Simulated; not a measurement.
# SrBi2O6, PBE: a self-consistent calculation at fixed positions

Program: an electronic-structure code (development build), plane waves with its own PAW datasets. The cell matches entry 1544910 of the Crystallography Open Database, at 1.006 times its volume per atom.

## Input

Lengths are in Å, energies in eV and positions fractional. Keys for the starting density, mixing and convergence are left out.

```yaml
crystal:
  lattice:
    - [2.776052, 4.808263, 0.0]
    - [-2.776052, 4.808263, 0.0]
    - [0.0, 0.0, 5.351088]
  atoms:
    - { symbol: Sr, position: [0.0, 0.0, 0.0] }
    - { symbol: Bi, position: [0.33333, 0.33334, 0.5] }
    - { symbol: Bi, position: [0.66667, 0.66666, 0.5] }
    - { symbol: O, position: [0.6278, 0.3722, 0.2764] }
    - { symbol: O, position: [0.0, 0.6278, 0.2764] }
    - { symbol: O, position: [0.3722, 0.0, 0.2764] }
    - { symbol: O, position: [0.0, 0.3722, 0.7236] }
    - { symbol: O, position: [0.3722, 0.6278, 0.7236] }
    - { symbol: O, position: [0.6278, 0.0, 0.7236] }
kpoints:
  mp_grid: { grid: [4, 4, 4], shift: [0.0, 0.0, 0.0] }
magnetization:
  spin_polarized: false
scf:
  occupations: { method: fermi_dirac }
  lower_state_search: "off"
hamiltonian:
  pseudopotentials: { kind: paw }
  xc: pbe
basis:
  ecutwfc: 420
```

## Result

- Free energy: -31739.2531 eV per cell, -3526.5837 eV per atom (its zero depends on the PAW datasets)
- Energy extrapolated to zero smearing: -31739.2529 eV per cell
- Valence electrons: 76
- k-points at the start of the run: 13
- Spin: not polarised

Electrons near each atom are the smooth valence density's integral over a sphere (radii in Å: Sr 1.40, Bi 1.40, O 0.95). The spheres may overlap, only waves up to 11 Å⁻¹ are summed, and the values aren't ionic charges.

| Atom | Electrons |
|---|---|
| Sr 1 | 8.02 |
| Bi 2 | 13.12 |
| Bi 3 | 13.12 |
| O 4 | 5.65 |
| O 5 | 5.65 |
| O 6 | 5.65 |
| O 7 | 5.65 |
| O 8 | 5.65 |
| O 9 | 5.65 |

Long-wave Fourier components of the smooth valence density, as its integral over the cell times exp(-iG·r), in electrons:

| h k l | d, Å | Re | Im |
|---|---|---|---|
| 0 0 1 | 5.351 | -21.3 | 0.00 |
| 1 1 0 | 4.808 | -8.31 | 0.00 |
| 0 1 0 | 4.808 | -8.31 | 0.00 |
| 1 0 0 | 4.808 | -8.31 | 0.00 |
| 1 1 1 | 3.576 | 15.3 | 0.00 |
| 1 1 -1 | 3.576 | 15.3 | 0.00 |
| 0 1 1 | 3.576 | 15.3 | 0.00 |
| 0 1 -1 | 3.576 | 15.3 | 0.00 |
| 1 0 1 | 3.576 | 15.3 | 0.00 |
| 1 0 -1 | 3.576 | 15.3 | 0.00 |
| 1 2 0 | 2.776 | 6.38 | 0.00 |
| 1 -1 0 | 2.776 | 6.38 | 0.00 |
| 2 1 0 | 2.776 | 6.38 | 0.00 |
| 0 0 2 | 2.675 | -5.50 | 0.00 |

This state isn't known to be the ground state.
